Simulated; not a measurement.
# PrTl3, PBE: a self-consistent calculation at fixed positions

Program: an electronic-structure code (development build), plane waves with its own PAW datasets. The cell is a known structure type with other elements put in, then strained and with its atoms displaced. It was generated, and needn't be a real material.

## Input

Lengths are in Å, energies in eV and positions fractional. Keys for the starting density, mixing and convergence are left out.

```yaml
crystal:
  lattice:
    - [4.776153, -0.000573, -0.000286]
    - [-0.000573, 4.777734, 0.000299]
    - [-0.000286, 0.000299, 4.776097]
  atoms:
    - { symbol: Pr, position: [0.997967, 0.998745, 0.927472] }
    - { symbol: Tl, position: [0.966926, 0.498868, 0.469723] }
    - { symbol: Tl, position: [0.497198, 0.998511, 0.527437] }
    - { symbol: Tl, position: [0.507063, 0.486965, 0.985889] }
kpoints:
  mp_grid: { grid: [4, 4, 4], shift: [0.0, 0.0, 0.0] }
magnetization:
  spin_polarized: false
scf:
  occupations: { method: fermi_dirac }
  lower_state_search: "off"
hamiltonian:
  pseudopotentials: { kind: paw }
  xc: pbe
basis:
  ecutwfc: 420
```

## Result

- Free energy: -41267.2682 eV per cell, -10316.8170 eV per atom (its zero depends on the PAW datasets)
- Energy extrapolated to zero smearing: -41267.0223 eV per cell
- Valence electrons: 52
- k-points at the start of the run: 36
- Spin: not polarised

Electrons near each atom are the smooth valence density's integral over a sphere (radii in Å: Pr 1.40, Tl 1.40). The spheres may overlap, only waves up to 11 Å⁻¹ are summed, and the values aren't ionic charges.

| Atom | Electrons |
|---|---|
| Pr 1 | 10.45 |
| Tl 2 | 11.34 |
| Tl 3 | 11.37 |
| Tl 4 | 11.34 |

Long-wave Fourier components of the smooth valence density, as its integral over the cell times exp(-iG·r), in electrons:

| h k l | d, Å | Re | Im |
|---|---|---|---|
| 0 1 0 | 4.778 | -0.88 | -0.72 |
| 1 0 0 | 4.776 | -1.10 | 2.41 |
| 0 0 1 | 4.776 | -1.56 | 4.67 |
| 1 -1 0 | 3.378 | -1.23 | -2.55 |
| 0 1 1 | 3.378 | -1.97 | 4.39 |
| 0 1 -1 | 3.378 | -1.99 | -5.61 |
| 1 0 -1 | 3.377 | -2.05 | -0.43 |
| 1 1 0 | 3.377 | -1.15 | -1.44 |
| 1 0 1 | 3.377 | -1.54 | -1.60 |
| 1 -1 -1 | 2.758 | 22.9 | -2.27 |
| 1 -1 1 | 2.758 | 22.5 | 3.29 |
| 1 1 1 | 2.758 | 22.4 | 4.58 |
| 1 1 -1 | 2.758 | 23.0 | -0.98 |
| 0 2 0 | 2.389 | 19.1 | 1.06 |

This state isn't known to be the ground state.
